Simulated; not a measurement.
# Ba2Ga2H2Sn2, r2SCAN: a self-consistent calculation at fixed positions

Program: an electronic-structure code (development build), plane waves with its own PAW datasets. The cell is strained, with displaced atoms. It was generated, and needn't be a real material.

## Input

Lengths are in Å, energies in eV and positions fractional. Keys for the starting density, mixing and convergence are left out.

```yaml
crystal:
  lattice:
    - [6.629032, 3.863316, 0.009662]
    - [-2.198492, 3.843943, -0.013227]
    - [0.0133, -0.010071, 5.158376]
  atoms:
    - { symbol: Ba, position: [0.998819, 0.999674, 0.999961] }
    - { symbol: Ba, position: [0.496315, 0.506967, 0.001796] }
    - { symbol: Ga, position: [0.320668, 0.978815, 0.552373] }
    - { symbol: Ga, position: [0.830958, 0.498264, 0.555192] }
    - { symbol: H, position: [0.323461, 0.018907, 0.864878] }
    - { symbol: H, position: [0.839232, 0.478039, 0.885418] }
    - { symbol: Sn, position: [0.174137, 0.499894, 0.454185] }
    - { symbol: Sn, position: [0.668385, 0.997839, 0.425606] }
kpoints:
  mp_grid: { grid: [3, 4, 4], shift: [0.0, 0.5, 0.5] }
magnetization:
  spin_polarized: false
scf:
  occupations: { method: fermi_dirac }
  lower_state_search: "off"
hamiltonian:
  pseudopotentials: { kind: paw }
  xc: r2scan
basis:
  ecutwfc: 500
```

## Result

- Free energy: -31623.0744 eV per cell, -3952.8843 eV per atom (its zero depends on the PAW datasets)
- Energy extrapolated to zero smearing: -31623.0732 eV per cell
- Valence electrons: 76
- k-points at the start of the run: 24
- Spin: not polarised

Electrons near each atom are the smooth valence density's integral over a sphere (radii in Å: Ba 1.40, Ga 1.40, H 0.66, Sn 1.40). The spheres may overlap, only waves up to 11 Å⁻¹ are summed, and the values aren't ionic charges.

| Atom | Electrons |
|---|---|
| Ba 1 | 7.40 |
| Ba 2 | 7.40 |
| Ga 3 | 12.34 |
| Ga 4 | 12.21 |
| H 5 | 0.71 |
| H 6 | 0.69 |
| Sn 7 | 12.53 |
| Sn 8 | 12.46 |

Long-wave Fourier components of the smooth valence density, as the integral over the cell of the density times exp(-iG·r), in electrons:

| h k l | d, Å | Re | Im |
|---|---|---|---|
| 1 0 0 | 7.672 | 0.38 | -0.75 |
| 0 0 1 | 5.158 | -27.9 | 0.24 |
| 0 1 0 | 4.428 | -0.09 | 1.49 |
| 1 0 1 | 4.286 | 1.04 | 2.40 |
| 1 0 -1 | 4.276 | -1.99 | -0.23 |
| 1 1 0 | 3.849 | -8.54 | -2.84 |
| 2 0 0 | 3.836 | -13.7 | 1.78 |
| 1 -1 0 | 3.822 | -11.0 | -1.00 |
| 0 1 -1 | 3.370 | 0.75 | 0.39 |
| 0 1 1 | 3.350 | 0.38 | -2.73 |
| 1 1 -1 | 3.091 | 8.98 | 1.31 |
| 2 0 1 | 3.082 | 14.1 | -0.86 |
| 1 -1 1 | 3.080 | 34.6 | -0.24 |
| 1 1 1 | 3.079 | 32.8 | 1.51 |

This state isn't known to be the ground state.
